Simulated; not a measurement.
# La2Mg4, r2SCAN with spin-orbit coupling: a self-consistent calculation at fixed positions

Program: an electronic-structure code (development build), plane waves with its own PAW datasets. The cell is strained, with displaced atoms. It was generated, and needn't be a real material.

## Input

Lengths are in Å, energies in eV and positions fractional. Keys for the starting density, mixing and convergence are left out.

```yaml
crystal:
  lattice:
    - [0.143532, 4.326511, 4.408702]
    - [4.619584, 0.001747, 4.550488]
    - [4.564175, 4.412887, 0.057156]
  atoms:
    - { symbol: La, position: [0.946653, 0.006208, 0.03405] }
    - { symbol: La, position: [0.242654, 0.216442, 0.286991] }
    - { symbol: Mg, position: [0.68062, 0.623504, 0.603995] }
    - { symbol: Mg, position: [0.111283, 0.624294, 0.674896] }
    - { symbol: Mg, position: [0.619521, 0.662374, 0.086893] }
    - { symbol: Mg, position: [0.681996, 0.091456, 0.641143] }
kpoints:
  mp_grid: { grid: [4, 4, 4], shift: [0.5, 0.5, 0.0] }
magnetization:
  noncollinear: true
  spin_orbit: true
scf:
  occupations: { method: fermi_dirac, width: 0.0129 }
hamiltonian:
  pseudopotentials: { kind: paw_fr }
  xc: r2scan
basis:
  ecutwfc: 500
```

## Result

- Free energy: -20206.6794 eV per cell, -3367.7799 eV per atom (its zero depends on the PAW datasets)
- Energy extrapolated to zero smearing: -20206.6778 eV per cell
- Valence electrons: 62
- k-points at the start of the run: 32
- Spin: spinor wavefunctions, with every site's spin moment under 0.01 μB

Electrons near each atom are the smooth valence density's integral over a sphere (radii in Å: La 1.40, Mg 1.40). The spheres may overlap, only waves up to 11 Å⁻¹ are summed, and the values aren't ionic charges.

| Atom | Electrons |
|---|---|
| La 1 | 8.18 |
| La 2 | 8.15 |
| Mg 3 | 8.90 |
| Mg 4 | 8.89 |
| Mg 5 | 8.90 |
| Mg 6 | 8.94 |

Long-wave Fourier components of the smooth valence density, as its integral over the cell times exp(-iG·r), in electrons:

| h k l | d, Å | Re | Im |
|---|---|---|---|
| 1 1 1 | 5.207 | -6.14 | -2.57 |
| 0 1 0 | 5.206 | -0.52 | 7.26 |
| 0 0 1 | 5.124 | -3.33 | 6.38 |
| 1 0 0 | 4.991 | 0.32 | 11.1 |
| 0 1 1 | 4.516 | -2.48 | -1.11 |
| 1 1 0 | 4.447 | -4.02 | 0.78 |
| 1 0 1 | 4.368 | -5.76 | 2.55 |
| 1 2 1 | 3.242 | 8.50 | -0.06 |
| 1 1 2 | 3.172 | 7.21 | -9.09 |
| 0 1 -1 | 3.147 | 8.65 | 4.99 |
| 1 -1 0 | 3.108 | 8.32 | 3.51 |
| 1 0 -1 | 3.100 | 7.11 | -3.24 |
| 2 1 1 | 3.086 | 7.60 | 3.13 |
| 1 2 2 | 2.756 | 15.2 | -12.6 |

This state isn't known to be the ground state.
